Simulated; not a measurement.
# Ni2BaP2, a composed functional: a self-consistent calculation at fixed positions

Program: an electronic-structure code (development build), plane waves with its own PAW datasets. The cell is a known structure type with other elements put in, then strained and with its atoms displaced. It was generated, and needn't be a real material.

## Input

Lengths are in Å, energies in eV and positions fractional. Keys for the starting density, mixing and convergence are left out.

```yaml
crystal:
  lattice:
    - [0.024401, 3.907929, 0.030606]
    - [3.797167, 0.024401, -0.056464]
    - [2.002259, 1.916581, -6.374991]
  atoms:
    - { symbol: Ni, position: [0.743957, 0.266602, 0.493799] }
    - { symbol: Ni, position: [0.255487, 0.746375, 0.50075] }
    - { symbol: Ba, position: [0.999382, 0.995038, 0.999448] }
    - { symbol: P, position: [0.335382, 0.341033, 0.307463] }
    - { symbol: P, position: [0.656352, 0.656667, 0.685848] }
kpoints:
  mp_grid: { grid: [5, 5, 3], shift: [0.0, 0.5, 0.0] }
magnetization:
  spin_polarized: false
scf:
  occupations: { method: fermi_dirac }
  lower_state_search: "off"
hamiltonian:
  pseudopotentials: { kind: paw }
  xc:
    exchange: { pbe: { weight: 1.0, kappa: 0.674, mu: 0.1931 } }
    correlation: lyp
basis:
  ecutwfc: 420
```

## Result

- Free energy: -19077.2172 eV per cell, -3815.4434 eV per atom (its zero depends on the PAW datasets)
- Energy extrapolated to zero smearing: -19077.1500 eV per cell
- Valence electrons: 56
- k-points at the start of the run: 38
- Spin: not polarised

Electrons near each atom are the smooth valence density's integral over a sphere (radii in Å: Ni 1.38, Ba 1.40, P 1.39). The spheres may overlap, only waves up to 11 Å⁻¹ are summed, and the values aren't ionic charges.

| Atom | Electrons |
|---|---|
| Ni 1 | 18.02 |
| Ni 2 | 18.02 |
| Ba 3 | 7.43 |
| P 4 | 4.81 |
| P 5 | 4.81 |

Long-wave Fourier components of the smooth valence density, as its integral over the cell times exp(-iG·r), in electrons:

| h k l | d, Å | Re | Im |
|---|---|---|---|
| 0 0 1 | 6.359 | -29.0 | -0.61 |
| 1 0 0 | 3.752 | 0.86 | -0.06 |
| 1 0 1 | 3.719 | 3.37 | -0.08 |
| 0 1 1 | 3.667 | 2.93 | 0.05 |
| 0 1 0 | 3.608 | -0.10 | 0.20 |
| 0 0 2 | 3.180 | 28.6 | 0.85 |
| 1 0 -1 | 2.896 | 6.80 | 0.01 |
| 0 1 2 | 2.870 | 5.71 | 0.28 |
| 1 0 2 | 2.851 | 3.98 | 0.17 |
| 0 1 -1 | 2.788 | 8.06 | -0.09 |
| 1 1 1 | 2.740 | -20.2 | 0.85 |
| 1 -1 0 | 2.705 | -20.1 | -1.12 |
| 1 1 2 | 2.526 | 26.5 | -0.09 |
| 1 -1 -1 | 2.518 | 26.2 | 0.56 |

This state isn't known to be the ground state.
